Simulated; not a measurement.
# Mn2F4, HSE06: a self-consistent calculation at fixed positions

Program: an electronic-structure code (development build), plane waves with its own PAW datasets. The cell is a known structure type with other elements put in, at an estimated volume. It was generated, and needn't be a real material.

## Input

Lengths are in Å, energies in eV and positions fractional. Keys for the starting density, mixing and convergence are left out.

```yaml
crystal:
  lattice:
    - [4.887077, 0.0, 0.0]
    - [0.0, 4.887077, 0.0]
    - [0.0, 0.0, 3.311866]
  atoms:
    - { symbol: Mn, position: [0.0, 0.0, 0.0], spin: 4.5 }
    - { symbol: Mn, position: [0.5, 0.5, 0.5], spin: 4.5 }
    - { symbol: F, position: [0.30346, 0.30346, 0.0] }
    - { symbol: F, position: [0.19654, 0.80346, 0.5] }
    - { symbol: F, position: [0.69654, 0.69654, 0.0] }
    - { symbol: F, position: [0.80346, 0.19654, 0.5] }
kpoints:
  mp_grid: { grid: [2, 2, 3], shift: [0, 0, 0] }
magnetization:
  spin_polarized: true
scf:
  occupations: { method: fermi_dirac, width: 0.0442 }
  lower_state_search: full
hamiltonian:
  pseudopotentials: { kind: paw }
  xc: hse06
basis:
  ecutwfc: 420
```

## Result

The hybrid ran on the mesh above. Its free energy and density were then corrected to a 4×4×5 mesh, by adding the change that a PBE run showed between the two meshes.

- Free energy: -11034.6163 eV per cell, -1839.1027 eV per atom (its zero depends on the PAW datasets)
- Valence electrons: 58
- Spin: collinear
- Total spin moment of the cell: about 0.0 μB

Electrons near each atom are the smooth valence density's integral over a sphere (radii in Å: Mn 1.40, F 0.96). The spheres may overlap, only waves up to 11 Å⁻¹ are summed, and the values aren't ionic charges. The spin moments are the program's own, from other spheres that don't overlap.

| Atom | Electrons | Spin moment, μB |
|---|---|---|
| Mn 1 | 14.04 | -4.26 |
| Mn 2 | 14.04 | 4.26 |
| F 3 | 6.77 | 0.03 |
| F 4 | 6.77 | -0.03 |
| F 5 | 6.77 | 0.03 |
| F 6 | 6.77 | -0.03 |

Long-wave Fourier components of the smooth valence density, as its integral over the cell times exp(-iG·r), in electrons:

| h k l | d, Å | Re | Im |
|---|---|---|---|
| 1 1 0 | 3.456 | 24.7 | 0.00 |
| 1 -1 0 | 3.456 | 24.7 | 0.00 |
| 0 1 1 | 2.742 | 12.7 | 0.00 |
| 0 1 -1 | 2.742 | 12.7 | 0.00 |
| 1 0 1 | 2.742 | 12.7 | 0.00 |
| 1 0 -1 | 2.742 | 12.7 | 0.00 |
| 0 2 0 | 2.443 | 3.06 | 0.00 |
| 2 0 0 | 2.443 | 3.06 | 0.00 |
| 1 1 1 | 2.391 | -17.0 | 0.00 |
| 1 1 -1 | 2.391 | -17.0 | 0.00 |
| 1 -1 1 | 2.391 | 17.0 | 0.00 |
| 1 -1 -1 | 2.391 | 17.0 | 0.00 |
| 1 2 0 | 2.186 | 10.3 | 0.00 |
| 1 -2 0 | 2.186 | -10.3 | 0.00 |

This state isn't known to be the ground state.
